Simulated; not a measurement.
# Mo2P4, r2SCAN0: a self-consistent calculation at fixed positions

Program: an electronic-structure code (development build), plane waves with its own PAW datasets. The cell is a known structure type with other elements put in, at an estimated volume. It was generated, and needn't be a real material.

## Input

Lengths are in Å, energies in eV and positions fractional. Keys for the starting density, mixing and convergence are left out.

```yaml
crystal:
  lattice:
    - [0.0, 3.122568, 0.0]
    - [4.289746, -1.561284, 0.0]
    - [-0.710214, 1.561284, -6.36562]
  atoms:
    - { symbol: Mo, position: [0.8452, 0.3922, 0.7018], spin: 2.0 }
    - { symbol: Mo, position: [0.1548, 0.6078, 0.2982], spin: -2.0 }
    - { symbol: P, position: [0.1665, 0.2568, 0.9688], spin: 0.0 }
    - { symbol: P, position: [0.8785, 0.7432, 0.0312], spin: 0.0 }
    - { symbol: P, position: [0.5933, 0.8021, 0.6067], spin: 0.0 }
    - { symbol: P, position: [0.3979, 0.1979, 0.3933], spin: 0.0 }
kpoints:
  mp_grid: { grid: [4, 3, 2], shift: [0, 0, 0] }
magnetization:
  spin_polarized: true
scf:
  occupations: { method: methfessel_paxton, width: 0.0134 }
hamiltonian:
  pseudopotentials: { kind: paw }
  xc: r2scan0
basis:
  ecutwfc: 500
```

## Result

The hybrid ran on the mesh above. Its free energy and density were then corrected to a 6×4×3 mesh, by adding the change that an r2SCAN run showed between the two meshes.

- Free energy: -12971.6444 eV per cell, -2161.9407 eV per atom (its zero depends on the PAW datasets)
- Valence electrons: 48
- k-points at the start of the run: 14
- Spin: collinear
- Total spin moment of the cell: about 0.0 μB

Electrons near each atom are the smooth valence density's integral over a sphere (radii in Å: Mo 1.40, P 1.39). The spheres may overlap, only waves up to 11 Å⁻¹ are summed, and the values aren't ionic charges. The spin moments are the program's own, from other spheres that don't overlap.

| Atom | Electrons | Spin moment, μB |
|---|---|---|
| Mo 1 | 13.15 | -0.03 |
| Mo 2 | 13.15 | -0.03 |
| P 3 | 4.97 | 0.00 |
| P 4 | 4.97 | 0.00 |
| P 5 | 4.88 | 0.00 |
| P 6 | 4.88 | 0.00 |

Long-wave Fourier components of the smooth valence density, as the integral over the cell of the density times exp(-iG·r), in electrons:

| h k l | d, Å | Re | Im |
|---|---|---|---|
| 0 0 1 | 6.366 | -5.66 | 0.00 |
| 0 1 0 | 4.263 | -14.3 | 0.00 |
| 0 1 -1 | 3.739 | -6.37 | 0.00 |
| 0 1 1 | 3.373 | 11.3 | 0.00 |
| 0 0 2 | 3.183 | -9.06 | 0.00 |
| 1 0 0 | 2.881 | 7.73 | -0.34 |
| 1 -1 1 | 2.881 | 7.74 | -0.35 |
| 1 0 1 | 2.834 | -10.8 | -0.30 |
| 1 -1 0 | 2.834 | -10.8 | -0.30 |
| 0 1 -2 | 2.698 | 10.2 | 0.00 |
| 1 0 -1 | 2.457 | 10.4 | -0.06 |
| 1 -1 2 | 2.457 | 10.4 | -0.06 |
| 0 1 2 | 2.425 | 5.92 | 0.00 |
| 1 0 2 | 2.370 | 2.12 | -0.21 |

This state isn't known to be the ground state. The atoms' spin moments are those before the correction to the finer mesh.
